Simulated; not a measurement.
# Ag4Yb4, PBE: a self-consistent calculation at fixed positions

Program: an electronic-structure code (development build), plane waves with its own PAW datasets. The cell matches entry 1509566 of the Crystallography Open Database, at 0.963 times its volume per atom.

## Input

Lengths are in Å, energies in eV and positions fractional. Keys for the starting density, mixing and convergence are left out.

```yaml
crystal:
  lattice:
    - [7.49543634, 0.0, 0.0]
    - [0.0, 4.61181656, 0.0]
    - [0.0, 0.0, 5.95585989]
  atoms:
    - { symbol: Ag, position: [0.041, 0.25, 0.603] }
    - { symbol: Ag, position: [0.459, 0.75, 0.103] }
    - { symbol: Ag, position: [0.541, 0.25, 0.897] }
    - { symbol: Ag, position: [0.959, 0.75, 0.397] }
    - { symbol: Yb, position: [0.167, 0.25, 0.147] }
    - { symbol: Yb, position: [0.333, 0.75, 0.647] }
    - { symbol: Yb, position: [0.667, 0.25, 0.353] }
    - { symbol: Yb, position: [0.833, 0.75, 0.853] }
kpoints:
  mp_grid: { grid: [3, 4, 3], shift: [0.0, 0.0, 0.5] }
magnetization:
  spin_polarized: false
scf:
  occupations: { method: fermi_dirac, width: 0.0709 }
hamiltonian:
  pseudopotentials: { kind: paw }
  xc: pbe
basis:
  ecutwfc: 420
```

## Result

- Free energy: -85544.5567 eV per cell, -10693.0696 eV per atom (its zero depends on the PAW datasets)
- Energy extrapolated to zero smearing: -85544.4598 eV per cell
- Valence electrons: 172
- k-points at the start of the run: 12
- Spin: not polarised

Electrons near each atom are the smooth valence density's integral over a sphere (radii in Å: Ag 1.40, Yb 1.40). The spheres may overlap, only waves up to 11 Å⁻¹ are summed, and the values aren't ionic charges.

| Atom | Electrons |
|---|---|
| Ag 1 | 18.20 |
| Ag 2 | 18.20 |
| Ag 3 | 18.20 |
| Ag 4 | 18.20 |
| Yb 5 | 22.00 |
| Yb 6 | 22.00 |
| Yb 7 | 22.00 |
| Yb 8 | 22.00 |

Long-wave Fourier components of the smooth valence density, as its integral over the cell times exp(-iG·r), in electrons:

| h k l | d, Å | Re | Im |
|---|---|---|---|
| 1 0 1 | 4.663 | -25.1 | 0.00 |
| 1 0 -1 | 4.663 | -25.1 | 0.00 |
| 2 0 0 | 3.748 | 13.3 | 0.00 |
| 0 1 1 | 3.646 | -23.5 | 0.00 |
| 0 1 -1 | 3.646 | 23.5 | 0.00 |
| 1 1 1 | 3.279 | -25.2 | 0.00 |
| 1 1 -1 | 3.279 | -25.2 | 0.00 |
| 1 -1 1 | 3.279 | 25.2 | 0.00 |
| 1 -1 -1 | 3.279 | 25.2 | 0.00 |
| 2 0 1 | 3.172 | -31.2 | 0.00 |
| 2 0 -1 | 3.172 | 31.2 | 0.00 |
| 0 0 2 | 2.978 | -4.31 | 0.00 |
| 2 1 0 | 2.909 | -80.1 | 0.00 |
| 2 -1 0 | 2.909 | 80.1 | 0.00 |

This state isn't known to be the ground state.
